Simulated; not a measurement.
# Gd2N2, r2SCAN: a self-consistent calculation at fixed positions

Program: an electronic-structure code (development build), plane waves with its own PAW datasets. The cell is a known structure type with other elements put in, at an estimated volume. It was generated, and needn't be a real material.

## Input

Lengths are in Å, energies in eV and positions fractional. Keys for the starting density, mixing and convergence are left out.

```yaml
crystal:
  lattice:
    - [4.81775074, 2.40887537, 2.40887537]
    - [2.40887537, 4.81775074, 2.40887537]
    - [2.40887537, 2.40887537, 4.81775074]
  atoms:
    - { symbol: Gd, position: [0.0, 0.0, 0.0], spin: 7.0 }
    - { symbol: Gd, position: [0.5, 0.5, 0.5], spin: 7.0 }
    - { symbol: "N", position: [0.25, 0.25, 0.25] }
    - { symbol: "N", position: [0.75, 0.75, 0.75] }
kpoints:
  mp_grid: { grid: [6, 6, 6], shift: [0.0, 0.0, 0.0] }
magnetization:
  spin_polarized: true
scf:
  occupations: { method: fermi_dirac, width: 0.029 }
hamiltonian:
  pseudopotentials: { kind: paw }
  xc: r2scan
basis:
  ecutwfc: 500
```

## Result

- Free energy: -19468.9088 eV per cell, -4867.2272 eV per atom (its zero depends on the PAW datasets)
- Energy extrapolated to zero smearing: -19468.9083 eV per cell
- Valence electrons: 46
- k-points at the start of the run: 32
- Spin: collinear
- Total spin moment of the cell: about 14.0 μB

Electrons near each atom are the smooth valence density's integral over a sphere (radii in Å: Gd 1.40, N 1.02). The spheres may overlap, only waves up to 11 Å⁻¹ are summed, and the values aren't ionic charges. The spin moments are the program's own, from other spheres that don't overlap.

| Atom | Electrons | Spin moment, μB |
|---|---|---|
| Gd 1 | 15.98 | 6.89 |
| Gd 2 | 15.98 | 6.89 |
| N 3 | 4.94 | -0.14 |
| N 4 | 4.94 | -0.14 |

Long-wave Fourier components of the smooth valence density, as its integral over the cell times exp(-iG·r), in electrons:

| h k l | d, Å | Re | Im |
|---|---|---|---|
| 1 0 1 | 2.781 | 12.9 | 0.00 |
| 1 1 0 | 2.781 | 12.9 | 0.00 |
| 0 1 1 | 2.781 | 12.9 | 0.00 |
| 2 2 2 | 2.781 | 12.9 | 0.00 |
| 1 1 2 | 2.409 | 22.5 | 0.00 |
| 2 1 1 | 2.409 | 22.5 | 0.00 |
| 1 2 1 | 2.409 | 22.5 | 0.00 |
| 3 2 3 | 1.703 | 12.5 | 0.00 |
| 0 1 -1 | 1.703 | 12.5 | 0.00 |
| 1 0 -1 | 1.703 | 12.5 | 0.00 |
| 1 -1 0 | 1.703 | 12.5 | 0.00 |
| 3 3 2 | 1.703 | 12.5 | 0.00 |
| 2 3 3 | 1.703 | 12.5 | 0.00 |
| 0 0 2 | 1.453 | 4.81 | 0.00 |

This state isn't known to be the ground state.
